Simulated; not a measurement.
# Ni4Na8O8, PBE: a self-consistent calculation at fixed positions

Program: an electronic-structure code (development build), plane waves with its own PAW datasets. The cell matches entry 1528248 of the Crystallography Open Database, at 0.967 times its volume per atom.

## Input

Lengths are in Å, energies in eV and positions fractional. Keys for the starting density, mixing and convergence are left out.

```yaml
crystal:
  lattice:
    - [2.78877631, 0.0, 0.0]
    - [1.39438815, -5.01386379, -8.18832193]
    - [1.39438815, 5.01386379, -8.18832193]
  atoms:
    - { symbol: Ni, position: [0.0, 0.8781, 0.1219] }
    - { symbol: Ni, position: [0.5, 0.3781, 0.6219] }
    - { symbol: Ni, position: [0.25, 0.8719, 0.6281] }
    - { symbol: Ni, position: [0.75, 0.3719, 0.1281] }
    - { symbol: Na, position: [0.4237, 0.1819, 0.9707] }
    - { symbol: Na, position: [0.9237, 0.6819, 0.4707] }
    - { symbol: Na, position: [0.1737, 0.2207, 0.4319] }
    - { symbol: Na, position: [0.6737, 0.7207, 0.9319] }
    - { symbol: Na, position: [0.3347, 0.5174, 0.8132] }
    - { symbol: Na, position: [0.8347, 0.0174, 0.3132] }
    - { symbol: Na, position: [0.0847, 0.0632, 0.7674] }
    - { symbol: Na, position: [0.5847, 0.5632, 0.2674] }
    - { symbol: O, position: [0.29505, 0.22505, 0.18485] }
    - { symbol: O, position: [0.79505, 0.72505, 0.68485] }
    - { symbol: O, position: [0.04505, 0.43485, 0.47505] }
    - { symbol: O, position: [0.54505, 0.93485, 0.97505] }
    - { symbol: O, position: [0.2039, 0.5166, 0.0756] }
    - { symbol: O, position: [0.7039, 0.0166, 0.5756] }
    - { symbol: O, position: [0.4539, 0.8256, 0.2666] }
    - { symbol: O, position: [0.9539, 0.3256, 0.7666] }
kpoints:
  mp_grid: { grid: [7, 2, 2], shift: [0.5, 0.5, 0.5] }
magnetization:
  spin_polarized: true
scf:
  occupations: { method: methfessel_paxton, width: 0.2632 }
hamiltonian:
  pseudopotentials: { kind: paw }
  xc: pbe
basis:
  ecutwfc: 420
```

## Result

- Free energy: -39793.3241 eV per cell, -1989.6662 eV per atom (its zero depends on the PAW datasets)
- Energy extrapolated to zero smearing: -39793.3290 eV per cell
- Valence electrons: 192
- k-points at the start of the run: 11
- Spin: collinear, with every site's spin moment under 0.01 μB

Electrons near each atom are the smooth valence density's integral over a sphere (radii in Å: Ni 1.38, Na 1.40, O 0.95). The spheres may overlap, only waves up to 11 Å⁻¹ are summed, and the values aren't ionic charges.

| Atom | Electrons |
|---|---|
| Ni 1 | 18.61 |
| Ni 2 | 18.61 |
| Ni 3 | 18.61 |
| Ni 4 | 18.61 |
| Na 5 | 8.56 |
| Na 6 | 8.56 |
| Na 7 | 8.56 |
| Na 8 | 8.56 |
| Na 9 | 8.50 |
| Na 10 | 8.50 |
| Na 11 | 8.50 |
| Na 12 | 8.50 |
| O 13 | 5.70 |
| O 14 | 5.70 |
| O 15 | 5.70 |
| O 16 | 5.70 |
| O 17 | 5.69 |
| O 18 | 5.69 |
| O 19 | 5.69 |
| O 20 | 5.69 |

Long-wave Fourier components of the smooth valence density, as its integral over the cell times exp(-iG·r), in electrons:

| h k l | d, Å | Re | Im |
|---|---|---|---|
| 0 1 -1 | 5.014 | 2.01 | 0.00 |
| 0 0 2 | 4.276 | -2.73 | -41.7 |
| 0 2 0 | 4.276 | 2.73 | 41.7 |
| 0 2 2 | 4.094 | 52.3 | -2.96 |
| 0 1 3 | 3.171 | 4.72 | 19.5 |
| 0 3 1 | 3.171 | 4.72 | 19.5 |
| 1 0 1 | 2.687 | 12.5 | 0.00 |
| 1 1 0 | 2.687 | 12.5 | 0.00 |
| 1 0 -1 | 2.553 | -22.2 | 19.0 |
| 1 1 2 | 2.553 | -22.2 | -19.0 |
| 1 2 1 | 2.553 | 22.2 | 19.0 |
| 1 -1 0 | 2.553 | 22.2 | -19.0 |
| 0 2 -2 | 2.507 | -65.9 | 0.00 |
| 0 2 4 | 2.397 | 5.69 | -91.2 |

This state isn't known to be the ground state.
